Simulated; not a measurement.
# O6W2, a composed functional: a self-consistent calculation at fixed positions

Program: an electronic-structure code (development build), plane waves with its own PAW datasets. The cell is strained, with displaced atoms. It was generated, and needn't be a real material.

## Input

Lengths are in Å, energies in eV and positions fractional. Keys for the starting density, mixing and convergence are left out.

```yaml
crystal:
  lattice:
    - [5.49210717, -0.05442504, -0.0137839]
    - [-0.05442504, 5.53704279, -0.06100778]
    - [-0.00928764, -0.04110725, 3.63800096]
  atoms:
    - { symbol: O, position: [0.25311942, 0.2649194, 0.4884104] }
    - { symbol: O, position: [0.73871396, 0.74818767, 0.54813498] }
    - { symbol: W, position: [0.25858378, 0.24255177, 0.92219811], spin: 1.0 }
    - { symbol: W, position: [0.7533441, 0.74127492, 0.08726041], spin: 1.0 }
    - { symbol: O, position: [0.99140462, 0.99718295, 0.00475096] }
    - { symbol: O, position: [0.50101211, 0.99444519, 0.00850117] }
    - { symbol: O, position: [0.49636063, 0.49057378, 0.01340002] }
    - { symbol: O, position: [0.97162869, 0.49666363, 0.99857641] }
kpoints:
  mp_grid: { grid: [4, 3, 5], shift: [0.0, 0.0, 0.5] }
magnetization:
  spin_polarized: true
scf:
  occupations: { method: fermi_dirac, width: 0.0719 }
hamiltonian:
  pseudopotentials: { kind: paw }
  xc: { exchange: r2scan, correlation: pbe }
basis:
  ecutwfc: 500
```

## Result

- Free energy: -24202.8780 eV per cell, -3025.3598 eV per atom (its zero depends on the PAW datasets)
- Energy extrapolated to zero smearing: -24202.8780 eV per cell
- Valence electrons: 64
- k-points at the start of the run: 31
- Spin: collinear, with every site's spin moment under 0.01 μB

Electrons near each atom are the smooth valence density's integral over a sphere (radii in Å: O 0.95, W 1.40). The spheres may overlap, only waves up to 11 Å⁻¹ are summed, and the values aren't ionic charges.

| Atom | Electrons |
|---|---|
| O 1 | 6.14 |
| O 2 | 6.04 |
| W 3 | 13.80 |
| W 4 | 13.77 |
| O 5 | 5.78 |
| O 6 | 5.76 |
| O 7 | 5.82 |
| O 8 | 5.77 |

Long-wave Fourier components of the smooth valence density, as its integral over the cell times exp(-iG·r), in electrons:

| h k l | d, Å | Re | Im |
|---|---|---|---|
| 0 1 0 | 5.535 | -0.64 | -0.09 |
| 1 0 0 | 5.491 | -0.95 | 1.26 |
| 1 -1 0 | 3.938 | 28.0 | -1.55 |
| 1 1 0 | 3.860 | -27.6 | -0.42 |
| 0 0 1 | 3.637 | 24.9 | -0.10 |
| 0 1 -1 | 3.071 | -5.06 | -0.54 |
| 1 0 -1 | 3.040 | -5.35 | 0.76 |
| 1 0 1 | 3.025 | 5.56 | 1.08 |
| 0 1 1 | 3.009 | 5.85 | 0.14 |
| 0 2 0 | 2.768 | -4.24 | 0.47 |
| 2 0 0 | 2.746 | -4.50 | 2.70 |
| 1 -1 1 | 2.688 | 2.62 | -1.69 |
| 1 1 -1 | 2.673 | -2.55 | 0.38 |
| 1 -1 -1 | 2.656 | 2.56 | -2.38 |

This state isn't known to be the ground state.
